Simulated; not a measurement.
# Cd4Ni2Hg, PBE: a self-consistent calculation at fixed positions

Program: an electronic-structure code (development build), plane waves with its own PAW datasets. The cell is a known structure type with other elements put in, at an estimated volume. It was generated, and needn't be a real material.

## Input

Lengths are in Å, energies in eV and positions fractional. Keys for the starting density, mixing and convergence are left out.

```yaml
crystal:
  lattice:
    - [0.0, 5.198561, 0.0]
    - [5.198561, 0.0, 0.0]
    - [2.599281, 2.599281, -5.223735]
  atoms:
    - { symbol: Cd, position: [0.4, 0.4, 0.74] }
    - { symbol: Cd, position: [0.6, 0.14, 0.26] }
    - { symbol: Cd, position: [0.86, 0.86, 0.74] }
    - { symbol: Cd, position: [0.14, 0.6, 0.26] }
    - { symbol: Ni, position: [0.75, 0.25, 0.5] }
    - { symbol: Ni, position: [0.25, 0.75, 0.5] }
    - { symbol: Hg, position: [0.0, 0.0, 0.0] }
kpoints:
  mp_grid: { grid: [4, 4, 4], shift: [0.0, 0.0, 0.5] }
magnetization:
  spin_polarized: false
scf:
  occupations: { method: fermi_dirac }
  lower_state_search: "off"
hamiltonian:
  pseudopotentials: { kind: paw }
  xc: pbe
basis:
  ecutwfc: 420
```

## Result

- Free energy: -58501.4526 eV per cell, -8357.3504 eV per atom (its zero depends on the PAW datasets)
- Energy extrapolated to zero smearing: -58501.4007 eV per cell
- Valence electrons: 136
- k-points at the start of the run: 11
- Spin: not polarised

Electrons near each atom are the smooth valence density's integral over a sphere (radii in Å: Cd 1.40, Ni 1.38, Hg 1.40). The spheres may overlap, only waves up to 11 Å⁻¹ are summed, and the values aren't ionic charges.

| Atom | Electrons |
|---|---|
| Cd 1 | 19.18 |
| Cd 2 | 19.18 |
| Cd 3 | 19.18 |
| Cd 4 | 19.18 |
| Ni 5 | 18.25 |
| Ni 6 | 18.25 |
| Hg 7 | 19.08 |

Long-wave Fourier components of the smooth valence density, as its integral over the cell times exp(-iG·r), in electrons:

| h k l | d, Å | Re | Im |
|---|---|---|---|
| 0 0 1 | 5.224 | -20.1 | 0.00 |
| 0 1 0 | 4.654 | 10.5 | 0.00 |
| 0 1 1 | 4.654 | 10.5 | 0.00 |
| 1 0 0 | 4.654 | 10.5 | 0.00 |
| 1 0 1 | 4.654 | 10.5 | 0.00 |
| 1 -1 0 | 3.676 | -14.4 | 0.00 |
| 1 1 1 | 3.676 | -14.4 | 0.00 |
| 1 1 0 | 3.006 | 39.7 | 52.8 |
| 1 1 2 | 3.006 | 39.7 | -52.8 |
| 1 -1 1 | 3.006 | 39.7 | 52.8 |
| 1 -1 -1 | 3.006 | 39.7 | -52.8 |
| 0 1 2 | 2.893 | 17.2 | 0.00 |
| 0 1 -1 | 2.893 | 17.2 | 0.00 |
| 1 0 2 | 2.893 | 17.2 | 0.00 |

This state isn't known to be the ground state.
